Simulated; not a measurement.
# CsAu, a composed functional: a self-consistent calculation at fixed positions

Program: an electronic-structure code (development build), plane waves with its own PAW datasets. The cell is a known structure type with other elements put in, then strained and with its atoms displaced. It was generated, and needn't be a real material.

## Input

Lengths are in Å, energies in eV and positions fractional. Keys for the starting density, mixing and convergence are left out.

```yaml
crystal:
  lattice:
    - [4.059852, 0.047386, -0.066108]
    - [0.047386, 3.79078, -0.125739]
    - [-0.066108, -0.125739, 3.937829]
  atoms:
    - { symbol: Cs, position: [0.939034, 0.024296, 0.976369] }
    - { symbol: Au, position: [0.464653, 0.496102, 0.464102] }
kpoints:
  mp_grid: { grid: [3, 3, 3], shift: [0, 0, 0] }
magnetization:
  spin_polarized: false
scf:
  occupations: { method: gaussian, width: 0.0605 }
hamiltonian:
  pseudopotentials: { kind: paw }
  xc: { exchange: pbesol, correlation: pbesol, exx: { coeff: 0.265 } }
basis:
  ecutwfc: 420
```

## Result

The hybrid ran on the mesh above. Its free energy and density were then corrected to a 5×5×5 mesh, by adding the change that a PBEsol run showed between the two meshes.

- Free energy: -18664.4102 eV per cell, -9332.2051 eV per atom (its zero depends on the PAW datasets)
- Valence electrons: 28
- k-points at the start of the run: 14
- Spin: not polarised

Electrons near each atom are the smooth valence density's integral over a sphere (radii in Å: Cs 1.40, Au 1.40). The spheres may overlap, only waves up to 11 Å⁻¹ are summed, and the values aren't ionic charges.

| Atom | Electrons |
|---|---|
| Cs 1 | 6.72 |
| Au 2 | 17.86 |

Long-wave Fourier components of the smooth valence density, as its integral over the cell times exp(-iG·r), in electrons:

| h k l | d, Å | Re | Im |
|---|---|---|---|
| 1 0 0 | 4.057 | -9.83 | -1.45 |
| 0 0 1 | 3.930 | -9.45 | -2.53 |
| 0 1 0 | 3.784 | -9.70 | -1.00 |
| 1 0 -1 | 2.869 | 14.0 | 0.58 |
| 0 1 -1 | 2.818 | 13.4 | -2.99 |
| 1 1 0 | 2.799 | 13.2 | 3.28 |
| 1 0 1 | 2.779 | 12.0 | 6.01 |
| 1 -1 0 | 2.737 | 12.6 | 3.34 |
| 0 1 1 | 2.642 | 12.2 | 2.57 |
| 1 1 -1 | 2.359 | -7.54 | -0.06 |
| 1 -1 1 | 2.273 | -6.83 | -2.70 |
| 1 -1 -1 | 2.220 | -7.22 | 0.69 |
| 1 1 1 | 2.208 | -6.28 | -3.33 |
| 2 0 0 | 2.029 | 7.02 | 3.56 |

This state isn't known to be the ground state.
